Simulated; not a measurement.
# O2, r2SCAN: a self-consistent calculation at fixed positions

Program: an electronic-structure code (development build), plane waves with its own PAW datasets. The system is an isolated atom, molecule or cluster in a periodic box.

## Input

Lengths are in Å, energies in eV and positions fractional. Keys for the starting density, mixing and convergence are left out.

```yaml
crystal:
  lattice:
    - [11.083875, 0.0, 0.0]
    - [0.0, 12.559126, 0.0]
    - [0.0, 0.0, 10.526537]
  atoms:
    - { symbol: O, position: [0.355202, 0.016896, 0.478657] }
    - { symbol: O, position: [0.314034, 0.916956, 0.539459] }
kpoints:
  mp_grid: { grid: [1, 1, 1], shift: [0.0, 0.0, 0.0] }
magnetization:
  spin_polarized: false
scf:
  occupations: { method: cold, width: 0.0872 }
  lower_state_search: "off"
hamiltonian:
  pseudopotentials: { kind: paw }
  xc: r2scan
basis:
  ecutwfc: 500
```

## Result

- Free energy: -1128.7346 eV per cell, -564.3673 eV per atom (its zero depends on the PAW datasets)
- Energy extrapolated to zero smearing: -1128.7155 eV per cell
- Valence electrons: 12
- k-points at the start of the run: 1
- Spin: not polarised

Electrons near each atom are the smooth valence density's integral over a sphere (radii in Å: O 0.95). The spheres may overlap, only waves up to 11 Å⁻¹ are summed, and the values aren't ionic charges.

| Atom | Electrons |
|---|---|
| O 1 | 5.30 |
| O 2 | 5.30 |

Long-wave Fourier components of the smooth valence density, as its integral over the cell times exp(-iG·r), in electrons:

| h k l | d, Å | Re | Im |
|---|---|---|---|
| 0 1 0 | 12.559 | 10.9 | 2.30 |
| 1 0 0 | 11.084 | -5.86 | -9.97 |
| 0 0 1 | 10.527 | -11.4 | 0.65 |
| 1 1 0 | 8.310 | -3.28 | -9.78 |
| 1 -1 0 | 8.310 | -7.56 | -8.29 |
| 0 1 1 | 8.068 | -11.2 | -1.70 |
| 0 1 -1 | 8.068 | -9.62 | -2.61 |
| 1 0 1 | 7.633 | 6.26 | 9.38 |
| 1 0 -1 | 7.633 | 4.91 | 9.54 |
| 1 1 1 | 6.523 | 3.98 | 9.95 |
| 1 1 -1 | 6.523 | 2.36 | 8.61 |
| 1 -1 1 | 6.523 | 7.36 | 7.20 |
| 1 -1 -1 | 6.523 | 6.98 | 8.58 |
| 0 2 0 | 6.280 | 8.16 | 3.60 |

This state isn't known to be the ground state.
